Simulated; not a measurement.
# Nb2Gd2O8, PBE +U: a self-consistent calculation at fixed positions

Program: an electronic-structure code (development build), plane waves with its own PAW datasets. The cell is a known structure type with other elements put in, at an estimated volume. It was generated, and needn't be a real material.

## Input

Lengths are in Å, energies in eV and positions fractional. Keys for the starting density, mixing and convergence are left out.

```yaml
crystal:
  lattice:
    - [-5.51372, 0.0, 0.0]
    - [2.551433, -2.585933, 5.685665]
    - [0.410854, 5.171866, 0.0]
  atoms:
    - { symbol: Nb, position: [0.89579, 0.29158, 0.14579], spin: 1.0 }
    - { symbol: Nb, position: [0.10421, 0.70842, 0.85421], spin: -1.0 }
    - { symbol: Gd, position: [0.3707, 0.2414, 0.6207], spin: -7.0 }
    - { symbol: Gd, position: [0.6293, 0.7586, 0.3793], spin: 7.0 }
    - { symbol: O, position: [0.94472, 0.08666, 0.28407] }
    - { symbol: O, position: [0.64194, 0.08666, 0.80259] }
    - { symbol: O, position: [0.05528, 0.91334, 0.71593] }
    - { symbol: O, position: [0.35806, 0.91334, 0.19741] }
    - { symbol: O, position: [0.72719, 0.43536, 0.42129] }
    - { symbol: O, position: [0.20817, 0.43536, 0.01407] }
    - { symbol: O, position: [0.27281, 0.56464, 0.57871] }
    - { symbol: O, position: [0.79183, 0.56464, 0.98593] }
kpoints:
  mp_grid: { grid: [4, 3, 4], shift: [0.0, 0.5, 0.5] }
magnetization:
  spin_polarized: true
scf:
  occupations: { method: fermi_dirac }
hamiltonian:
  pseudopotentials: { kind: paw }
  xc: pbe
  hubbard:
    sites: [{ species: Gd, l: f, u_eff: 2.1 }]
    projectors: all-electron-ortho-atomic
basis:
  ecutwfc: 420
```

## Result

- Free energy: -32326.0280 eV per cell, -2693.8357 eV per atom (its zero depends on the PAW datasets)
- Energy extrapolated to zero smearing: -32326.0280 eV per cell
- Valence electrons: 110
- k-points at the start of the run: 24
- Spin: collinear
- Total spin moment of the cell: about 0.0 μB

Electrons near each atom are the smooth valence density's integral over a sphere (radii in Å: Nb 1.40, Gd 1.40, O 0.95). The spheres may overlap, only waves up to 11 Å⁻¹ are summed, and the values aren't ionic charges. The spin moments are the program's own, from other spheres that don't overlap.

| Atom | Electrons | Spin moment, μB |
|---|---|---|
| Nb 1 | 12.17 | 0.00 |
| Nb 2 | 12.17 | 0.00 |
| Gd 3 | 15.59 | -6.88 |
| Gd 4 | 15.59 | 6.88 |
| O 5 | 5.75 | 0.00 |
| O 6 | 5.75 | 0.00 |
| O 7 | 5.75 | 0.00 |
| O 8 | 5.75 | 0.00 |
| O 9 | 5.73 | 0.00 |
| O 10 | 5.73 | 0.00 |
| O 11 | 5.73 | 0.00 |
| O 12 | 5.73 | 0.00 |

Long-wave Fourier components of the smooth valence density, as its integral over the cell times exp(-iG·r), in electrons:

| h k l | d, Å | Re | Im |
|---|---|---|---|
| 0 1 0 | 5.686 | -5.13 | 0.00 |
| 1 0 0 | 4.949 | 0.73 | 0.00 |
| 1 -1 0 | 4.949 | -0.73 | 0.00 |
| 0 0 1 | 4.708 | -6.03 | 0.00 |
| 0 1 -1 | 4.708 | -6.03 | 0.00 |
| 1 1 -1 | 3.230 | 37.1 | 0.00 |
| 1 -1 -1 | 3.230 | -37.1 | 0.00 |
| 1 1 0 | 3.120 | -4.01 | 0.00 |
| 1 -2 0 | 3.120 | 4.01 | 0.00 |
| 0 1 1 | 3.057 | -1.03 | 0.00 |
| 0 2 -1 | 3.057 | -1.03 | 0.00 |
| 1 0 1 | 3.057 | 33.8 | 0.00 |
| 1 -2 1 | 3.057 | -33.8 | 0.00 |
| 0 2 0 | 2.843 | -10.5 | 0.00 |

This state isn't known to be the ground state.
